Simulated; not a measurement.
# Bi3La3Mg3, PBEsol: a self-consistent calculation at fixed positions

Program: an electronic-structure code (development build), plane waves with its own PAW datasets. The cell is disordered. It was generated, and needn't be a real material.

## Input

Lengths are in Å, energies in eV and positions fractional. Keys for the starting density, mixing and convergence are left out.

```yaml
crystal:
  lattice:
    - [5.899052, -0.842038, 1.896282]
    - [1.569573, 7.406774, 0.383784]
    - [0.92242, -1.102544, 6.218696]
  atoms:
    - { symbol: Bi, position: [0.698305, 0.734797, 0.944884] }
    - { symbol: Bi, position: [0.532936, 0.184734, 0.541196] }
    - { symbol: Bi, position: [0.998113, 0.444314, 0.506379] }
    - { symbol: La, position: [0.773575, 0.161568, 0.894003] }
    - { symbol: La, position: [0.153322, 0.506277, 0.956495] }
    - { symbol: La, position: [0.15969, 0.83811, 0.39343] }
    - { symbol: Mg, position: [0.50028, 0.480956, 0.314134] }
    - { symbol: Mg, position: [0.588993, 0.763678, 0.561826] }
    - { symbol: Mg, position: [0.245008, 0.016428, 0.934591] }
kpoints:
  mp_grid: { grid: [3, 3, 3], shift: [0.0, 0.5, 0.0] }
magnetization:
  spin_polarized: false
scf:
  occupations: { method: fermi_dirac, width: 0.0523 }
  lower_state_search: "off"
hamiltonian:
  pseudopotentials: { kind: paw }
  xc: pbesol
basis:
  ecutwfc: 420
```

## Result

- Free energy: -60947.5912 eV per cell, -6771.9546 eV per atom (its zero depends on the PAW datasets)
- Energy extrapolated to zero smearing: -60947.5602 eV per cell
- Valence electrons: 108
- k-points at the start of the run: 14
- Spin: not polarised

Electrons near each atom are the smooth valence density's integral over a sphere (radii in Å: Bi 1.40, La 1.40, Mg 1.40). The spheres may overlap, only waves up to 11 Å⁻¹ are summed, and the values aren't ionic charges.

| Atom | Electrons |
|---|---|
| Bi 1 | 12.98 |
| Bi 2 | 12.97 |
| Bi 3 | 12.97 |
| La 4 | 8.26 |
| La 5 | 8.23 |
| La 6 | 8.28 |
| Mg 7 | 9.08 |
| Mg 8 | 8.99 |
| Mg 9 | 8.98 |

Long-wave Fourier components of the smooth valence density, as its integral over the cell times exp(-iG·r), in electrons:

| h k l | d, Å | Re | Im |
|---|---|---|---|
| 0 1 0 | 7.481 | -7.19 | 4.01 |
| 0 0 1 | 5.627 | -8.48 | 8.65 |
| 1 0 0 | 5.517 | -9.72 | 4.72 |
| 1 0 1 | 5.388 | -1.63 | 1.79 |
| 0 1 -1 | 4.837 | 6.28 | -2.44 |
| 1 1 0 | 4.758 | -10.9 | -2.85 |
| 1 -1 1 | 4.379 | 8.40 | -0.13 |
| 1 1 1 | 4.365 | 2.47 | -20.4 |
| 0 1 1 | 4.219 | 10.8 | 16.6 |
| 1 -1 0 | 4.179 | -4.27 | -1.06 |
| 0 2 0 | 3.741 | -0.77 | -1.59 |
| 0 2 -1 | 3.340 | -2.91 | -1.69 |
| 1 2 0 | 3.311 | 23.6 | -13.3 |
| 1 0 -1 | 3.254 | 12.8 | -2.89 |

This state isn't known to be the ground state.
